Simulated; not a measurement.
# Re2Bi4, HSE06: a self-consistent calculation at fixed positions

Program: an electronic-structure code (development build), plane waves with its own PAW datasets. The cell is a known structure type with other elements put in, then strained and with its atoms displaced. It was generated, and needn't be a real material.

## Input

Lengths are in Å, energies in eV and positions fractional. Keys for the starting density, mixing and convergence are left out.

```yaml
crystal:
  lattice:
    - [-3.226347, 3.031451, 2.805687]
    - [3.197605, -2.981118, 2.713249]
    - [3.337364, 3.092136, -2.746848]
  atoms:
    - { symbol: Re, position: [0.255116, 0.257823, 0.013485] }
    - { symbol: Re, position: [0.717391, 0.728953, 0.99099] }
    - { symbol: Bi, position: [0.643016, 0.145582, 0.763807] }
    - { symbol: Bi, position: [0.151151, 0.295696, 0.478396] }
    - { symbol: Bi, position: [0.314036, 0.852042, 0.209204] }
    - { symbol: Bi, position: [0.862516, 0.655879, 0.559862] }
kpoints:
  mp_grid: { grid: [3, 3, 2], shift: [0, 0, 0] }
magnetization:
  spin_polarized: false
scf:
  occupations: { method: cold, width: 0.2601 }
hamiltonian:
  pseudopotentials: { kind: paw }
  xc: hse06
basis:
  ecutwfc: 420
```

## Result

The hybrid ran on the mesh above. Its free energy and density were then corrected to a 4×4×4 mesh, by adding the change that a PBE run showed between the two meshes.

- Free energy: -71330.3337 eV per cell, -11888.3890 eV per atom (its zero depends on the PAW datasets)
- Valence electrons: 90
- k-points at the start of the run: 10
- Spin: not polarised

Electrons near each atom are the smooth valence density's integral over a sphere (radii in Å: Re 1.40, Bi 1.40). The spheres may overlap, only waves up to 11 Å⁻¹ are summed, and the values aren't ionic charges.

| Atom | Electrons |
|---|---|
| Re 1 | 14.09 |
| Re 2 | 14.10 |
| Bi 3 | 13.33 |
| Bi 4 | 13.28 |
| Bi 5 | 13.38 |
| Bi 6 | 13.23 |

Long-wave Fourier components of the smooth valence density, as its integral over the cell times exp(-iG·r), in electrons:

| h k l | d, Å | Re | Im |
|---|---|---|---|
| 0 0 1 | 4.547 | 5.47 | 2.54 |
| 1 -1 0 | 4.389 | 10.7 | -3.60 |
| 1 0 -1 | 4.238 | 6.60 | 0.06 |
| 0 1 0 | 4.193 | 1.85 | -1.33 |
| 1 0 0 | 4.137 | -0.27 | -2.18 |
| 0 1 -1 | 4.060 | -1.65 | 4.57 |
| 1 -1 -1 | 3.266 | 5.68 | 1.84 |
| 1 -1 1 | 3.060 | 9.23 | 0.61 |
| 1 1 -1 | 2.759 | 13.1 | 1.94 |
| 1 0 -2 | 2.585 | 12.5 | 0.08 |
| 0 1 1 | 2.583 | 11.9 | 1.11 |
| 2 -1 -1 | 2.544 | -24.3 | -0.51 |
| 1 0 1 | 2.517 | -24.1 | -1.12 |
| 1 -2 0 | 2.507 | -21.5 | 3.25 |

This state isn't known to be the ground state.
